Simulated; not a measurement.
# NiCl2, PBE: a self-consistent calculation at fixed positions

Program: an electronic-structure code (development build), plane waves with its own PAW datasets. The cell is strained, with displaced atoms. It was generated, and needn't be a real material.

## Input

Lengths are in Å, energies in eV and positions fractional. Keys for the starting density, mixing and convergence are left out.

```yaml
crystal:
  lattice:
    - [3.446543, 0.003055, 0.003243]
    - [-1.720626, 3.012442, -0.002174]
    - [0.003525, -2.010351, 5.623453]
  atoms:
    - { symbol: Ni, position: [0.993749, 0.980903, 0.009045] }
    - { symbol: Cl, position: [0.240929, 0.505526, 0.753476] }
    - { symbol: Cl, position: [0.763056, 0.50725, 0.249527] }
kpoints:
  mp_grid: { grid: [6, 6, 3], shift: [0.0, 0.0, 0.5] }
magnetization:
  spin_polarized: false
scf:
  occupations: { method: gaussian, width: 0.0141 }
  lower_state_search: "off"
hamiltonian:
  pseudopotentials: { kind: paw }
  xc: pbe
basis:
  ecutwfc: 420
```

## Result

- Free energy: -7999.7395 eV per cell, -2666.5798 eV per atom (its zero depends on the PAW datasets)
- Energy extrapolated to zero smearing: -7999.7389 eV per cell
- Valence electrons: 32
- k-points at the start of the run: 56
- Spin: not polarised

Electrons near each atom are the smooth valence density's integral over a sphere (radii in Å: Ni 1.38, Cl 1.28). The spheres may overlap, only waves up to 11 Å⁻¹ are summed, and the values aren't ionic charges.

| Atom | Electrons |
|---|---|
| Ni 1 | 17.31 |
| Cl 2 | 6.18 |
| Cl 3 | 6.20 |

Long-wave Fourier components of the smooth valence density, as its integral over the cell times exp(-iG·r), in electrons:

| h k l | d, Å | Re | Im |
|---|---|---|---|
| 0 0 1 | 5.623 | 16.4 | -0.92 |
| 0 1 -1 | 2.967 | 13.1 | 2.37 |
| 1 0 0 | 2.949 | 13.9 | 0.52 |
| 1 -1 0 | 2.943 | 12.9 | -1.09 |
| 0 1 0 | 2.838 | 6.69 | 1.85 |
| 1 0 -1 | 2.821 | 6.77 | 1.29 |
| 1 -1 1 | 2.820 | 6.69 | -1.93 |
| 0 0 2 | 2.812 | 6.76 | -1.38 |
| 0 1 -2 | 2.453 | 16.6 | 2.73 |
| 1 0 1 | 2.443 | 16.9 | -0.32 |
| 1 -1 -1 | 2.437 | 16.9 | -0.12 |
| 0 1 1 | 2.247 | 11.4 | 0.74 |
| 1 -1 2 | 2.240 | 11.3 | -2.22 |
| 1 0 -2 | 2.238 | 10.9 | 1.75 |

This state isn't known to be the ground state.
